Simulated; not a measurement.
# In2S2, r2SCAN: a self-consistent calculation at fixed positions

Program: an electronic-structure code (development build), plane waves with its own PAW datasets. The cell is a known structure type with other elements put in, at an estimated volume. It was generated, and needn't be a real material.

## Input

Lengths are in Å, energies in eV and positions fractional. Keys for the starting density, mixing and convergence are left out.

```yaml
crystal:
  lattice:
    - [4.180099, 0.0, 0.0]
    - [-2.090049, 3.620076, 0.0]
    - [0.0, 0.0, 6.785862]
  atoms:
    - { symbol: In, position: [0.3333, 0.6667, 0.0] }
    - { symbol: In, position: [0.6666, 0.3333, 0.5] }
    - { symbol: S, position: [0.3333, 0.6667, 0.375] }
    - { symbol: S, position: [0.6666, 0.3333, 0.875] }
kpoints:
  mp_grid: { grid: [5, 5, 3], shift: [0.0, 0.0, 0.5] }
magnetization:
  spin_polarized: false
scf:
  occupations: { method: fermi_dirac, width: 0.1213 }
  lower_state_search: "off"
hamiltonian:
  pseudopotentials: { kind: paw }
  xc: r2scan
basis:
  ecutwfc: 500
```

## Result

- Free energy: -13036.1944 eV per cell, -3259.0486 eV per atom (its zero depends on the PAW datasets)
- Energy extrapolated to zero smearing: -13036.1195 eV per cell
- Valence electrons: 38
- k-points at the start of the run: 18
- Spin: not polarised

Electrons near each atom are the smooth valence density's integral over a sphere (radii in Å: In 1.40, S 1.32). The spheres may overlap, only waves up to 11 Å⁻¹ are summed, and the values aren't ionic charges.

| Atom | Electrons |
|---|---|
| In 1 | 11.49 |
| In 2 | 11.49 |
| S 3 | 5.39 |
| S 4 | 5.39 |

Long-wave Fourier components of the smooth valence density, as the integral over the cell of the density times exp(-iG·r), in electrons:

| h k l | d, Å | Re | Im |
|---|---|---|---|
| 0 1 0 | 3.620 | -12.1 | 0.00 |
| 1 0 0 | 3.620 | -12.1 | 0.00 |
| 1 -1 0 | 3.620 | -12.1 | 0.00 |
| 0 0 2 | 3.393 | 16.6 | 6.42 |
| 0 1 1 | 3.194 | 3.57 | 10.2 |
| 0 1 -1 | 3.194 | -3.57 | 10.2 |
| 1 0 1 | 3.194 | -3.57 | -10.2 |
| 1 0 -1 | 3.194 | 3.57 | -10.2 |
| 1 -1 1 | 3.194 | 3.57 | 10.2 |
| 1 -1 -1 | 3.194 | -3.57 | 10.2 |
| 0 1 2 | 2.476 | -6.30 | -1.71 |
| 0 1 -2 | 2.476 | -6.30 | 1.71 |
| 1 0 2 | 2.476 | -6.30 | -1.72 |
| 1 0 -2 | 2.476 | -6.30 | 1.71 |

This state isn't known to be the ground state.
